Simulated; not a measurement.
# Y2Se2O2, Hartree-Fock: a self-consistent calculation at fixed positions

Program: an electronic-structure code (development build), plane waves with its own PAW datasets. The cell is a known structure type with other elements put in, then strained and with its atoms displaced. It was generated, and needn't be a real material.

## Input

Lengths are in Å, energies in eV and positions fractional. Keys for the starting density, mixing and convergence are left out.

```yaml
crystal:
  lattice:
    - [3.909696, 0.054801, 0.046561]
    - [0.054801, 3.914718, 0.086002]
    - [0.08325, 0.153768, 7.207049]
  atoms:
    - { symbol: "Y", position: [0.342305, 0.239014, 0.178999] }
    - { symbol: "Y", position: [0.746747, 0.762301, 0.788711] }
    - { symbol: Se, position: [0.361646, 0.215406, 0.605191] }
    - { symbol: Se, position: [0.71966, 0.682637, 0.38705] }
    - { symbol: O, position: [0.737502, 0.207288, 0.969037] }
    - { symbol: O, position: [0.313896, 0.712966, 0.95712] }
kpoints:
  mp_grid: { grid: [3, 3, 2], shift: [0, 0, 0] }
magnetization:
  spin_polarized: false
scf:
  occupations: { method: fermi_dirac, width: 0.0254 }
hamiltonian:
  pseudopotentials: { kind: paw }
  xc: hf
basis:
  ecutwfc: 420
```

## Result

The hybrid ran on the mesh above. Its free energy and density were then corrected to a 5×5×3 mesh, by adding the change that a PBE run showed between the two meshes.

- Free energy: -19594.8892 eV per cell, -3265.8149 eV per atom (its zero depends on the PAW datasets)
- Valence electrons: 66
- k-points at the start of the run: 10
- Spin: not polarised

Electrons near each atom are the smooth valence density's integral over a sphere (radii in Å: Y 1.40, Se 1.40, O 0.95). The spheres may overlap, only waves up to 11 Å⁻¹ are summed, and the values aren't ionic charges.

| Atom | Electrons |
|---|---|
| Y 1 | 8.65 |
| Y 2 | 8.92 |
| Se 3 | 15.06 |
| Se 4 | 15.09 |
| O 5 | 5.83 |
| O 6 | 5.83 |

Long-wave Fourier components of the smooth valence density, as its integral over the cell times exp(-iG·r), in electrons:

| h k l | d, Å | Re | Im |
|---|---|---|---|
| 0 0 1 | 7.200 | -5.16 | 2.86 |
| 0 1 0 | 3.911 | -1.44 | -0.74 |
| 1 0 0 | 3.908 | -16.8 | 4.32 |
| 0 0 2 | 3.600 | 4.85 | 3.04 |
| 0 1 1 | 3.500 | 4.73 | 4.57 |
| 1 0 1 | 3.467 | 7.00 | -2.89 |
| 1 0 -1 | 3.403 | 0.82 | -0.88 |
| 0 1 -1 | 3.377 | -0.60 | -4.95 |
| 1 1 0 | 2.803 | -18.3 | 2.24 |
| 1 -1 0 | 2.727 | 16.4 | -9.22 |
| 0 1 2 | 2.707 | -25.1 | -8.85 |
| 1 0 2 | 2.678 | -23.5 | 3.74 |
| 1 1 1 | 2.654 | 13.4 | 3.41 |
| 1 0 -2 | 2.619 | 19.6 | -6.76 |

This state isn't known to be the ground state.
